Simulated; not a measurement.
# DyNi5, a composed functional: a self-consistent calculation at fixed positions

Program: an electronic-structure code (development build), plane waves with its own PAW datasets. The cell is a known structure type with other elements put in, then strained and with its atoms displaced. It was generated, and needn't be a real material.

## Input

Lengths are in Å, energies in eV and positions fractional. Keys for the starting density, mixing and convergence are left out.

```yaml
crystal:
  lattice:
    - [2.564201, 4.455686, 0.029489]
    - [-2.620545, 4.488216, 0.01777]
    - [0.009094, 0.021174, 3.989743]
  atoms:
    - { symbol: Dy, position: [0.994528, 0.982469, 0.001895] }
    - { symbol: Ni, position: [0.502701, 0.435504, 0.459865] }
    - { symbol: Ni, position: [0.47722, 0.980276, 0.53452] }
    - { symbol: Ni, position: [0.011035, 0.489967, 0.479461] }
    - { symbol: Ni, position: [0.359059, 0.323448, 0.027478] }
    - { symbol: Ni, position: [0.727071, 0.636999, 0.974656] }
kpoints:
  mp_grid: { grid: [4, 4, 5], shift: [0.0, 0.0, 0.5] }
magnetization:
  spin_polarized: false
scf:
  occupations: { method: gaussian, width: 0.1661 }
  lower_state_search: standard
hamiltonian:
  pseudopotentials: { kind: paw }
  xc: { exchange: r2scan, correlation: pbe }
basis:
  ecutwfc: 500
```

## Result

- Free energy: -39834.5328 eV per cell, -6639.0888 eV per atom (its zero depends on the PAW datasets)
- Energy extrapolated to zero smearing: -39834.3947 eV per cell
- Valence electrons: 110
- k-points at the start of the run: 42
- Spin: not polarised

Electrons near each atom are the smooth valence density's integral over a sphere (radii in Å: Dy 1.40, Ni 1.38). The spheres may overlap, only waves up to 11 Å⁻¹ are summed, and the values aren't ionic charges.

| Atom | Electrons |
|---|---|
| Dy 1 | 17.75 |
| Ni 2 | 17.79 |
| Ni 3 | 17.59 |
| Ni 4 | 17.70 |
| Ni 5 | 17.90 |
| Ni 6 | 17.61 |

Long-wave Fourier components of the smooth valence density, as its integral over the cell times exp(-iG·r), in electrons:

| h k l | d, Å | Re | Im |
|---|---|---|---|
| 0 1 0 | 4.510 | -16.2 | -5.69 |
| 1 1 0 | 4.471 | -17.7 | 6.66 |
| 1 0 0 | 4.461 | -12.2 | 0.88 |
| 0 0 1 | 3.990 | 0.25 | -2.87 |
| 1 1 1 | 2.993 | 18.1 | -2.51 |
| 0 1 1 | 2.990 | 4.57 | 11.3 |
| 1 0 1 | 2.988 | 11.4 | 5.75 |
| 0 1 -1 | 2.986 | 15.7 | -3.29 |
| 1 1 -1 | 2.961 | 6.25 | 7.13 |
| 1 0 -1 | 2.960 | 18.5 | 6.17 |
| 1 2 0 | 2.598 | 28.1 | -10.8 |
| 1 -1 0 | 2.592 | 20.4 | -14.1 |
| 2 1 0 | 2.570 | 20.8 | -6.70 |
| 0 2 0 | 2.255 | 31.3 | 12.5 |

This state isn't known to be the ground state.
